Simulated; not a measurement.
# Lu2Si4P4, r2SCAN: a self-consistent calculation at fixed positions

Program: an electronic-structure code (development build), plane waves with its own PAW datasets. The cell is a known structure type with other elements put in, then strained and with its atoms displaced. It was generated, and needn't be a real material.

## Input

Lengths are in Å, energies in eV and positions fractional. Keys for the starting density, mixing and convergence are left out.

```yaml
crystal:
  lattice:
    - [6.311196, 0.166539, -0.146575]
    - [0.166539, 6.439278, 0.146266]
    - [-0.094952, 0.094752, 3.996916]
  atoms:
    - { symbol: Lu, position: [0.998893, 0.999443, 0.996559] }
    - { symbol: Lu, position: [0.496773, 0.495301, 0.005538] }
    - { symbol: Si, position: [0.356657, 0.851048, 0.495633] }
    - { symbol: Si, position: [0.142922, 0.373636, 0.489987] }
    - { symbol: Si, position: [0.642908, 0.143674, 0.492846] }
    - { symbol: Si, position: [0.864494, 0.630927, 0.491481] }
    - { symbol: P, position: [0.16138, 0.669802, 0.494625] }
    - { symbol: P, position: [0.346347, 0.167163, 0.493565] }
    - { symbol: P, position: [0.81515, 0.34008, 0.495785] }
    - { symbol: P, position: [0.656634, 0.833141, 0.49992] }
kpoints:
  mp_grid: { grid: [3, 3, 5], shift: [0.0, 0.5, 0.0] }
magnetization:
  spin_polarized: false
scf:
  occupations: { method: fermi_dirac }
  lower_state_search: "off"
hamiltonian:
  pseudopotentials: { kind: paw }
  xc: r2scan
basis:
  ecutwfc: 500
```

## Result

- Free energy: -35061.1274 eV per cell, -3506.1127 eV per atom (its zero depends on the PAW datasets)
- Energy extrapolated to zero smearing: -35061.0453 eV per cell
- Valence electrons: 86
- k-points at the start of the run: 23
- Spin: not polarised

Electrons near each atom are the smooth valence density's integral over a sphere (radii in Å: Lu 1.40, Si 1.40, P 1.39). The spheres may overlap, only waves up to 11 Å⁻¹ are summed, and the values aren't ionic charges.

| Atom | Electrons |
|---|---|
| Lu 1 | 22.79 |
| Lu 2 | 22.84 |
| Si 3 | 5.22 |
| Si 4 | 5.07 |
| Si 5 | 5.37 |
| Si 6 | 5.33 |
| P 7 | 6.12 |
| P 8 | 5.94 |
| P 9 | 5.98 |
| P 10 | 5.94 |

Long-wave Fourier components of the smooth valence density, as its integral over the cell times exp(-iG·r), in electrons:

| h k l | d, Å | Re | Im |
|---|---|---|---|
| 0 1 0 | 6.427 | -0.60 | -0.34 |
| 1 0 0 | 6.299 | -0.69 | -0.09 |
| 1 1 0 | 4.625 | 34.7 | 1.71 |
| 1 -1 0 | 4.382 | 33.2 | -0.76 |
| 0 0 1 | 3.990 | 19.8 | -0.95 |
| 0 1 1 | 3.466 | 0.22 | 0.51 |
| 1 0 -1 | 3.448 | 0.51 | -1.38 |
| 0 1 -1 | 3.319 | 0.43 | -1.71 |
| 1 0 1 | 3.299 | 0.31 | 0.59 |
| 0 2 0 | 3.213 | 30.6 | 1.32 |
| 2 0 0 | 3.150 | 30.4 | 0.67 |
| 1 -1 -1 | 3.054 | 38.9 | 0.40 |
| 1 1 -1 | 3.023 | 37.7 | 0.88 |
| 1 1 1 | 3.020 | 37.8 | 0.66 |

This state isn't known to be the ground state.
